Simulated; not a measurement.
# C, PBE: a self-consistent calculation at fixed positions

Program: an electronic-structure code (development build), plane waves with its own PAW datasets. The system is an isolated atom, molecule or cluster in a periodic box.

## Input

Lengths are in Å, energies in eV and positions fractional. Keys for the starting density, mixing and convergence are left out.

```yaml
crystal:
  lattice:
    - [8.011024, 0.0, 0.0]
    - [0.0, 6.372387, 0.0]
    - [0.0, 0.0, 9.588073]
  atoms:
    - { symbol: C, position: [0.411084, 0.226897, 0.40737] }
kpoints:
  mp_grid: { grid: [1, 1, 1], shift: [0.0, 0.0, 0.0] }
magnetization:
  spin_polarized: false
scf:
  occupations: { method: fermi_dirac }
  lower_state_search: "off"
hamiltonian:
  pseudopotentials: { kind: paw }
  xc: pbe
basis:
  ecutwfc: 420
```

## Result

- Free energy: -242.0797 eV per cell, -242.0797 eV per atom (its zero depends on the PAW datasets)
- Energy extrapolated to zero smearing: -241.8888 eV per cell
- Valence electrons: 4
- k-points at the start of the run: 1
- Spin: not polarised

Electrons near each atom are the smooth valence density's integral over a sphere (radii in Å: C 1.06). The spheres may overlap, only waves up to 11 Å⁻¹ are summed, and the values aren't ionic charges.

| Atom | Electrons |
|---|---|
| C 1 | 2.86 |

Long-wave Fourier components of the smooth valence density, as its integral over the cell times exp(-iG·r), in electrons:

| h k l | d, Å | Re | Im |
|---|---|---|---|
| 0 0 1 | 9.588 | -3.11 | -2.05 |
| 1 0 0 | 8.011 | -3.06 | -1.92 |
| 0 1 0 | 6.372 | 0.49 | -3.39 |
| 1 0 1 | 6.148 | 1.41 | 3.07 |
| 1 0 -1 | 6.148 | 3.37 | -0.08 |
| 0 1 1 | 5.307 | -2.13 | 2.39 |
| 0 1 -1 | 5.307 | 1.35 | 2.90 |
| 1 1 0 | 4.987 | -2.01 | 2.37 |
| 1 -1 0 | 4.987 | 1.25 | -2.85 |
| 0 0 2 | 4.794 | 1.20 | 2.79 |
| 1 1 1 | 4.424 | 2.80 | -0.82 |
| 1 1 -1 | 4.424 | 0.35 | -2.89 |
| 1 -1 1 | 4.424 | -2.45 | 1.59 |
| 1 -1 -1 | 4.424 | 0.49 | 2.88 |

This state isn't known to be the ground state.
